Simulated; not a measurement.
# Mo2Rh6, PBE: a self-consistent calculation at fixed positions

Program: an electronic-structure code (development build), plane waves with its own PAW datasets. The cell is strained, with displaced atoms. It was generated, and needn't be a real material.

## Input

Lengths are in Å, energies in eV and positions fractional. Keys for the starting density, mixing and convergence are left out.

```yaml
crystal:
  lattice:
    - [2.826591, 4.842633, 0.03758]
    - [-2.76356, 4.806242, 0.060157]
    - [-0.018, 0.044989, 4.440312]
  atoms:
    - { symbol: Mo, position: [0.362043, 0.308627, 0.245691] }
    - { symbol: Mo, position: [0.665341, 0.731093, 0.761389] }
    - { symbol: Rh, position: [0.801009, 0.864795, 0.228469] }
    - { symbol: Rh, position: [0.196261, 0.688781, 0.719607] }
    - { symbol: Rh, position: [0.40538, 0.742572, 0.266541] }
    - { symbol: Rh, position: [0.176601, 0.178365, 0.716152] }
    - { symbol: Rh, position: [0.805336, 0.361204, 0.260683] }
    - { symbol: Rh, position: [0.673614, 0.166961, 0.724441] }
kpoints:
  mp_grid: { grid: [4, 4, 4], shift: [0.0, 0.0, 0.0] }
magnetization:
  spin_polarized: false
scf:
  occupations: { method: fermi_dirac }
  lower_state_search: "off"
hamiltonian:
  pseudopotentials: { kind: paw }
  xc: pbe
basis:
  ecutwfc: 420
```

## Result

- Free energy: -48327.9918 eV per cell, -6040.9990 eV per atom (its zero depends on the PAW datasets)
- Energy extrapolated to zero smearing: -48327.8374 eV per cell
- Valence electrons: 130
- k-points at the start of the run: 36
- Spin: not polarised

Electrons near each atom are the smooth valence density's integral over a sphere (radii in Å: Mo 1.40, Rh 1.40). The spheres may overlap, only waves up to 11 Å⁻¹ are summed, and the values aren't ionic charges.

| Atom | Electrons |
|---|---|
| Mo 1 | 12.75 |
| Mo 2 | 12.84 |
| Rh 3 | 16.56 |
| Rh 4 | 16.37 |
| Rh 5 | 16.84 |
| Rh 6 | 16.32 |
| Rh 7 | 16.63 |
| Rh 8 | 16.54 |

Long-wave Fourier components of the smooth valence density, as its integral over the cell times exp(-iG·r), in electrons:

| h k l | d, Å | Re | Im |
|---|---|---|---|
| 1 0 0 | 4.864 | -10.6 | 6.37 |
| 1 1 0 | 4.823 | 3.99 | 1.71 |
| 0 1 0 | 4.809 | 2.25 | 2.67 |
| 0 0 1 | 4.439 | -7.09 | -0.48 |
| 1 1 1 | 3.300 | -8.55 | -0.12 |
| 0 1 1 | 3.291 | 4.80 | 11.5 |
| 1 0 1 | 3.284 | 12.1 | 11.0 |
| 1 0 -1 | 3.274 | -12.4 | -2.29 |
| 0 1 -1 | 3.234 | -4.24 | -5.94 |
| 1 1 -1 | 3.234 | 1.41 | 3.49 |
| 2 1 0 | 2.803 | -6.99 | -3.28 |
| 1 -1 0 | 2.795 | -2.24 | 10.6 |
| 1 2 0 | 2.772 | -8.77 | 11.9 |
| 2 0 0 | 2.432 | -31.1 | -0.04 |

This state isn't known to be the ground state.
